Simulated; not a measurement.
# C4B4La2, r2SCAN: a self-consistent calculation at fixed positions

Program: an electronic-structure code (development build), plane waves with its own PAW datasets. The cell is a crystal's, with a point defect. It was generated, and needn't be a real material.

## Input

Lengths are in Å, energies in eV and positions fractional. Keys for the starting density, mixing and convergence are left out.

```yaml
crystal:
  lattice:
    - [5.612863, -0.163513, -0.038041]
    - [-0.163513, 5.559776, 0.007246]
    - [-0.025494, 0.004856, 3.557236]
  atoms:
    - { symbol: C, position: [0.159674, 0.666166, 0.498836] }
    - { symbol: C, position: [0.333941, 0.151497, 0.491964] }
    - { symbol: C, position: [0.845943, 0.341025, 0.509916] }
    - { symbol: B, position: [0.663033, 0.844396, 0.511656] }
    - { symbol: B, position: [0.352306, 0.86191, 0.500454] }
    - { symbol: B, position: [0.135989, 0.375495, 0.524635] }
    - { symbol: C, position: [0.637021, 0.13138, 0.506987] }
    - { symbol: B, position: [0.869494, 0.634167, 0.493441] }
    - { symbol: La, position: [0.993707, 0.999476, 0.002854] }
    - { symbol: La, position: [0.508668, 0.498138, 0.015765] }
kpoints:
  mp_grid: { grid: [3, 3, 5], shift: [0.5, 0.5, 0.0] }
magnetization:
  spin_polarized: false
scf:
  occupations: { method: cold, width: 0.0358 }
  lower_state_search: "off"
hamiltonian:
  pseudopotentials: { kind: paw }
  xc: r2scan
basis:
  ecutwfc: 500
```

## Result

- Free energy: -14163.7657 eV per cell, -1416.3766 eV per atom (its zero depends on the PAW datasets)
- Energy extrapolated to zero smearing: -14163.7658 eV per cell
- Valence electrons: 50
- k-points at the start of the run: 23
- Spin: not polarised

Electrons near each atom are the smooth valence density's integral over a sphere (radii in Å: C 1.06, B 1.15, La 1.40). The spheres may overlap, only waves up to 11 Å⁻¹ are summed, and the values aren't ionic charges.

| Atom | Electrons |
|---|---|
| C 1 | 4.32 |
| C 2 | 4.04 |
| C 3 | 4.18 |
| B 4 | 3.53 |
| B 5 | 3.68 |
| B 6 | 3.45 |
| C 7 | 4.04 |
| B 8 | 3.55 |
| La 9 | 8.41 |
| La 10 | 8.37 |

Long-wave Fourier components of the smooth valence density, as the integral over the cell of the density times exp(-iG·r), in electrons:

| h k l | d, Å | Re | Im |
|---|---|---|---|
| 1 0 0 | 5.605 | 0.37 | 0.41 |
| 0 1 0 | 5.553 | 0.37 | -1.19 |
| 1 -1 0 | 4.065 | 3.67 | -1.11 |
| 1 1 0 | 3.834 | 5.93 | 0.88 |
| 0 0 1 | 3.557 | -7.39 | -0.17 |
| 1 0 -1 | 3.022 | 0.01 | 0.20 |
| 0 1 1 | 2.998 | -0.02 | 1.20 |
| 0 1 -1 | 2.992 | -0.43 | 0.77 |
| 1 0 1 | 2.985 | -0.35 | 1.08 |
| 2 0 0 | 2.803 | 2.42 | -0.18 |
| 0 2 0 | 2.776 | 2.98 | -1.64 |
| 1 -1 -1 | 2.692 | 12.8 | 1.28 |
| 1 -1 1 | 2.662 | 11.7 | 0.10 |
| 1 1 -1 | 2.618 | 9.25 | -0.32 |

This state isn't known to be the ground state.
